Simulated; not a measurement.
# Pd4Sn2La4, revPBE: a self-consistent calculation at fixed positions

Program: an electronic-structure code (development build), plane waves with its own PAW datasets. The cell is a known structure type with other elements put in, at an estimated volume. It was generated, and needn't be a real material.

## Input

Lengths are in Å, energies in eV and positions fractional. Keys for the starting density, mixing and convergence are left out.

```yaml
crystal:
  lattice:
    - [7.91142799, 0.0, 0.0]
    - [0.0, 7.91142799, 0.0]
    - [0.0, 0.0, 3.91407279]
  atoms:
    - { symbol: Pd, position: [0.3767, 0.8767, 0.0] }
    - { symbol: Pd, position: [0.1233, 0.3767, 0.0] }
    - { symbol: Pd, position: [0.6233, 0.1233, 0.0] }
    - { symbol: Pd, position: [0.8767, 0.6233, 0.0] }
    - { symbol: Sn, position: [0.0, 0.0, 0.0] }
    - { symbol: Sn, position: [0.5, 0.5, 0.0] }
    - { symbol: La, position: [0.1778, 0.6778, 0.5] }
    - { symbol: La, position: [0.3222, 0.1778, 0.5] }
    - { symbol: La, position: [0.8222, 0.3222, 0.5] }
    - { symbol: La, position: [0.6778, 0.8222, 0.5] }
kpoints:
  mp_grid: { grid: [3, 3, 5], shift: [0.0, 0.0, 0.5] }
magnetization:
  spin_polarized: false
scf:
  occupations: { method: methfessel_paxton, width: 0.0825 }
  lower_state_search: "off"
hamiltonian:
  pseudopotentials: { kind: paw }
  xc: revpbe
basis:
  ecutwfc: 420
```

## Result

- Free energy: -65010.7434 eV per cell, -6501.0743 eV per atom (its zero depends on the PAW datasets)
- Energy extrapolated to zero smearing: -65010.7438 eV per cell
- Valence electrons: 144
- k-points at the start of the run: 9
- Spin: not polarised

Electrons near each atom are the smooth valence density's integral over a sphere (radii in Å: Pd 1.40, Sn 1.40, La 1.40). The spheres may overlap, only waves up to 11 Å⁻¹ are summed, and the values aren't ionic charges.

| Atom | Electrons |
|---|---|
| Pd 1 | 17.35 |
| Pd 2 | 17.35 |
| Pd 3 | 17.35 |
| Pd 4 | 17.35 |
| Sn 5 | 12.21 |
| Sn 6 | 12.21 |
| La 7 | 8.25 |
| La 8 | 8.25 |
| La 9 | 8.25 |
| La 10 | 8.25 |

Long-wave Fourier components of the smooth valence density, as its integral over the cell times exp(-iG·r), in electrons:

| h k l | d, Å | Re | Im |
|---|---|---|---|
| 1 1 0 | 5.594 | -14.9 | 0.00 |
| 1 -1 0 | 5.594 | -14.9 | 0.00 |
| 0 2 0 | 3.956 | 6.67 | 0.00 |
| 2 0 0 | 3.956 | 6.67 | 0.00 |
| 0 0 1 | 3.914 | 52.1 | 0.00 |
| 1 2 0 | 3.538 | 22.1 | 0.00 |
| 1 -2 0 | 3.538 | -22.1 | 0.00 |
| 2 1 0 | 3.538 | -22.1 | 0.00 |
| 2 -1 0 | 3.538 | 22.1 | 0.00 |
| 1 1 1 | 3.207 | -4.41 | 0.00 |
| 1 1 -1 | 3.207 | -4.41 | 0.00 |
| 1 -1 1 | 3.207 | -4.41 | 0.00 |
| 1 -1 -1 | 3.207 | -4.41 | 0.00 |
| 2 2 0 | 2.797 | 20.6 | 0.00 |

This state isn't known to be the ground state.
